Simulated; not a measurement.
# ZnTl2, a composed functional: a self-consistent calculation at fixed positions

Program: an electronic-structure code (development build), plane waves with its own PAW datasets. The cell is a known structure type with other elements put in, then strained and with its atoms displaced. It was generated, and needn't be a real material.

## Input

Lengths are in Å, energies in eV and positions fractional. Keys for the starting density, mixing and convergence are left out.

```yaml
crystal:
  lattice:
    - [-0.004015, 3.918061, -0.033746]
    - [3.975056, -0.004015, 0.002089]
    - [1.982911, 1.999155, -4.855518]
  atoms:
    - { symbol: Zn, position: [0.015364, 0.002641, 0.990506] }
    - { symbol: Tl, position: [0.293015, 0.436063, 0.318717] }
    - { symbol: Tl, position: [0.683001, 0.639403, 0.710263] }
kpoints:
  mp_grid: { grid: [5, 5, 4], shift: [0.0, 0.0, 0.5] }
magnetization:
  spin_polarized: false
scf:
  occupations: { method: fermi_dirac }
  lower_state_search: "off"
hamiltonian:
  pseudopotentials: { kind: paw }
  xc: { exchange: { rpw86: 0.19, rpbe: 0.81 }, correlation: pbe }
basis:
  ecutwfc: 420
```

## Result

- Free energy: -26272.1083 eV per cell, -8757.3694 eV per atom (its zero depends on the PAW datasets)
- Energy extrapolated to zero smearing: -26272.0832 eV per cell
- Valence electrons: 38
- k-points at the start of the run: 50
- Spin: not polarised

Electrons near each atom are the smooth valence density's integral over a sphere (radii in Å: Zn 1.40, Tl 1.40). The spheres may overlap, only waves up to 11 Å⁻¹ are summed, and the values aren't ionic charges.

| Atom | Electrons |
|---|---|
| Zn 1 | 11.00 |
| Tl 2 | 11.30 |
| Tl 3 | 11.31 |

Long-wave Fourier components of the smooth valence density, as its integral over the cell times exp(-iG·r), in electrons:

| h k l | d, Å | Re | Im |
|---|---|---|---|
| 0 0 1 | 4.839 | 3.62 | 1.22 |
| 0 1 0 | 3.678 | -3.71 | 2.99 |
| 0 1 1 | 3.676 | 4.65 | 1.98 |
| 1 0 1 | 3.654 | -3.56 | -0.14 |
| 1 0 0 | 3.610 | 3.63 | -1.31 |
| 1 -1 0 | 2.793 | 18.1 | 2.60 |
| 1 1 1 | 2.787 | 20.3 | -3.60 |
| 1 0 2 | 2.512 | 17.0 | -0.84 |
| 0 1 -1 | 2.506 | 16.6 | -1.90 |
| 0 1 2 | 2.504 | 17.5 | -3.69 |
| 1 0 -1 | 2.470 | 18.0 | 0.62 |
| 1 -1 1 | 2.433 | 9.86 | 0.41 |
| 1 1 2 | 2.428 | 3.61 | 1.39 |
| 0 0 2 | 2.420 | -0.69 | 2.34 |

This state isn't known to be the ground state.
